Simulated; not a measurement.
# CsClO4, a composed functional: a self-consistent calculation at fixed positions

Program: an electronic-structure code (development build), plane waves with its own PAW datasets. The cell is disordered. It was generated, and needn't be a real material.

## Input

Lengths are in Å, energies in eV and positions fractional. Keys for the starting density, mixing and convergence are left out.

```yaml
crystal:
  lattice:
    - [5.763099, 0.312887, -0.550109]
    - [-0.473647, 4.472208, 0.203095]
    - [-0.531049, -0.483612, 5.552226]
  atoms:
    - { symbol: Cs, position: [0.692034, 0.493329, 0.846907] }
    - { symbol: Cl, position: [0.851106, 0.072039, 0.363929] }
    - { symbol: O, position: [0.226221, 0.08285, 0.20478] }
    - { symbol: O, position: [0.12914, 0.91335, 0.716669] }
    - { symbol: O, position: [0.967291, 0.607197, 0.399109] }
    - { symbol: O, position: [0.15648, 0.337242, 0.610082] }
kpoints:
  mp_grid: { grid: [3, 4, 4], shift: [0.0, 0.0, 0.5] }
magnetization:
  spin_polarized: false
scf:
  occupations: { method: fermi_dirac }
  lower_state_search: "off"
hamiltonian:
  pseudopotentials: { kind: paw }
  xc:
    exchange: { pbe: { weight: 1.0, kappa: 0.826, mu: 0.1334 } }
    correlation: { pbe: { weight: 1.0, beta: 0.0429 } }
basis:
  ecutwfc: 420
```

## Result

- Free energy: -8892.8235 eV per cell, -1482.1373 eV per atom (its zero depends on the PAW datasets)
- Energy extrapolated to zero smearing: -8892.6470 eV per cell
- Valence electrons: 40
- k-points at the start of the run: 24
- Spin: not polarised

Electrons near each atom are the smooth valence density's integral over a sphere (radii in Å: Cs 1.40, Cl 1.28, O 0.95). The spheres may overlap, only waves up to 11 Å⁻¹ are summed, and the values aren't ionic charges.

| Atom | Electrons |
|---|---|
| Cs 1 | 6.67 |
| Cl 2 | 5.90 |
| O 3 | 5.11 |
| O 4 | 5.13 |
| O 5 | 5.18 |
| O 6 | 5.15 |

Long-wave Fourier components of the smooth valence density, as its integral over the cell times exp(-iG·r), in electrons:

| h k l | d, Å | Re | Im |
|---|---|---|---|
| 1 0 0 | 5.678 | 14.1 | -2.53 |
| 0 0 1 | 5.488 | -8.25 | 1.14 |
| 0 1 0 | 4.491 | 1.41 | -3.46 |
| 1 0 -1 | 4.398 | -10.7 | 4.01 |
| 1 -1 0 | 3.634 | 4.96 | -7.56 |
| 1 0 1 | 3.610 | -7.27 | -0.03 |
| 0 1 -1 | 3.550 | 2.03 | 6.05 |
| 1 1 0 | 3.420 | -0.92 | -5.23 |
| 0 1 1 | 3.405 | -0.91 | -4.55 |
| 1 -1 -1 | 3.165 | 0.04 | -6.07 |
| 1 1 -1 | 3.120 | 1.68 | -9.06 |
| 1 -1 1 | 2.911 | 2.63 | -2.49 |
| 2 0 0 | 2.839 | -5.01 | -6.06 |
| 2 0 -1 | 2.750 | -12.6 | -0.45 |

This state isn't known to be the ground state.
